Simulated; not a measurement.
# Pd3S8P2, PBE: a self-consistent calculation at fixed positions

Program: an electronic-structure code (development build), plane waves with its own PAW datasets. The cell matches entry 1527147 of the Crystallography Open Database, at 1.033 times its volume per atom.

## Input

Lengths are in Å, energies in eV and positions fractional. Keys for the starting density, mixing and convergence are left out.

```yaml
crystal:
  lattice:
    - [6.909495, 0.0, 0.0]
    - [-3.454747, 5.983798, 0.0]
    - [0.0, 0.0, 7.316828]
  atoms:
    - { symbol: Pd, position: [0.5, 0.0, 0.0] }
    - { symbol: Pd, position: [0.0, 0.5, 0.0] }
    - { symbol: Pd, position: [0.5, 0.5, 0.0] }
    - { symbol: S, position: [0.174, 0.826, 0.177] }
    - { symbol: S, position: [0.174, 0.348, 0.177] }
    - { symbol: S, position: [0.652, 0.826, 0.177] }
    - { symbol: S, position: [0.826, 0.174, 0.823] }
    - { symbol: S, position: [0.348, 0.174, 0.823] }
    - { symbol: S, position: [0.826, 0.652, 0.823] }
    - { symbol: P, position: [0.3333, 0.6667, 0.3] }
    - { symbol: P, position: [0.6667, 0.3333, 0.7] }
    - { symbol: S, position: [0.3333, 0.6667, 0.58] }
    - { symbol: S, position: [0.6667, 0.3333, 0.42] }
kpoints:
  mp_grid: { grid: [3, 3, 3], shift: [0.0, 0.0, 0.5] }
magnetization:
  spin_polarized: false
scf:
  occupations: { method: fermi_dirac }
  lower_state_search: "off"
hamiltonian:
  pseudopotentials: { kind: paw }
  xc: pbe
basis:
  ecutwfc: 420
```

## Result

- Free energy: -29649.8362 eV per cell, -2280.7566 eV per atom (its zero depends on the PAW datasets)
- Energy extrapolated to zero smearing: -29649.8349 eV per cell
- Valence electrons: 112
- k-points at the start of the run: 10
- Spin: not polarised

Electrons near each atom are the smooth valence density's integral over a sphere (radii in Å: Pd 1.40, S 1.32, P 1.39). The spheres may overlap, only waves up to 11 Å⁻¹ are summed, and the values aren't ionic charges.

| Atom | Electrons |
|---|---|
| Pd 1 | 17.52 |
| Pd 2 | 17.52 |
| Pd 3 | 17.52 |
| S 4 | 5.49 |
| S 5 | 5.49 |
| S 6 | 5.49 |
| S 7 | 5.49 |
| S 8 | 5.49 |
| S 9 | 5.49 |
| P 10 | 5.38 |
| P 11 | 5.38 |
| S 12 | 5.31 |
| S 13 | 5.31 |

Long-wave Fourier components of the smooth valence density, as its integral over the cell times exp(-iG·r), in electrons:

| h k l | d, Å | Re | Im |
|---|---|---|---|
| 0 0 1 | 7.317 | 51.4 | 0.00 |
| 0 1 0 | 5.984 | -21.4 | 0.00 |
| 1 0 0 | 5.984 | -21.4 | 0.00 |
| 1 -1 0 | 5.984 | -21.4 | 0.00 |
| 0 1 1 | 4.632 | -0.26 | 0.00 |
| 0 1 -1 | 4.632 | -17.6 | 0.00 |
| 1 0 1 | 4.632 | -17.6 | 0.00 |
| 1 0 -1 | 4.632 | -0.26 | 0.00 |
| 1 -1 1 | 4.632 | -0.25 | 0.00 |
| 1 -1 -1 | 4.632 | -17.6 | 0.00 |
| 0 0 2 | 3.658 | 27.7 | 0.00 |
| 1 1 0 | 3.455 | -8.39 | 0.00 |
| 1 -2 0 | 3.455 | -8.39 | 0.00 |
| 2 -1 0 | 3.455 | -8.39 | 0.00 |

This state isn't known to be the ground state.
